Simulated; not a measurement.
# AuTi, PBE: a self-consistent calculation at fixed positions

Program: an electronic-structure code (development build), plane waves with its own PAW datasets. The cell is strained, with displaced atoms. It was generated, and needn't be a real material.

## Input

Lengths are in Å, energies in eV and positions fractional. Keys for the starting density, mixing and convergence are left out.

```yaml
crystal:
  lattice:
    - [3.355426, -0.041651, -0.001917]
    - [-0.041651, 3.242149, 0.018368]
    - [-0.001917, 0.018368, 3.264351]
  atoms:
    - { symbol: Au, position: [0.963935, 0.032923, 0.95387] }
    - { symbol: Ti, position: [0.570444, 0.441127, 0.420986] }
kpoints:
  mp_grid: { grid: [5, 6, 6], shift: [0.5, 0.5, 0.5] }
magnetization:
  spin_polarized: false
scf:
  occupations: { method: fermi_dirac }
  lower_state_search: "off"
hamiltonian:
  pseudopotentials: { kind: paw }
  xc: pbe
basis:
  ecutwfc: 420
```

## Result

- Free energy: -15649.3491 eV per cell, -7824.6746 eV per atom (its zero depends on the PAW datasets)
- Energy extrapolated to zero smearing: -15649.2986 eV per cell
- Valence electrons: 31
- k-points at the start of the run: 90
- Spin: not polarised

Electrons near each atom are the smooth valence density's integral over a sphere (radii in Å: Au 1.40, Ti 1.40). The spheres may overlap, only waves up to 11 Å⁻¹ are summed, and the values aren't ionic charges.

| Atom | Electrons |
|---|---|
| Au 1 | 18.04 |
| Ti 2 | 10.93 |

Long-wave Fourier components of the smooth valence density, as its integral over the cell times exp(-iG·r), in electrons:

| h k l | d, Å | Re | Im |
|---|---|---|---|
| 1 0 0 | 3.355 | 5.36 | 6.32 |
| 0 0 1 | 3.264 | 5.22 | -0.12 |
| 0 1 0 | 3.241 | 5.04 | -5.40 |
| 1 -1 0 | 2.361 | 12.1 | -0.42 |
| 1 0 -1 | 2.341 | 12.2 | -5.20 |
| 1 0 1 | 2.338 | 13.4 | 4.68 |
| 0 1 1 | 2.313 | 12.4 | 5.05 |
| 1 1 0 | 2.302 | 14.3 | -0.24 |
| 0 1 -1 | 2.287 | 13.1 | -4.80 |
| 1 -1 -1 | 1.921 | 5.20 | 5.39 |
| 1 -1 1 | 1.905 | 0.45 | 5.63 |
| 1 1 1 | 1.888 | 1.90 | 0.07 |
| 1 1 -1 | 1.875 | 2.24 | 0.73 |
| 2 0 0 | 1.677 | 6.77 | -0.70 |

This state isn't known to be the ground state.
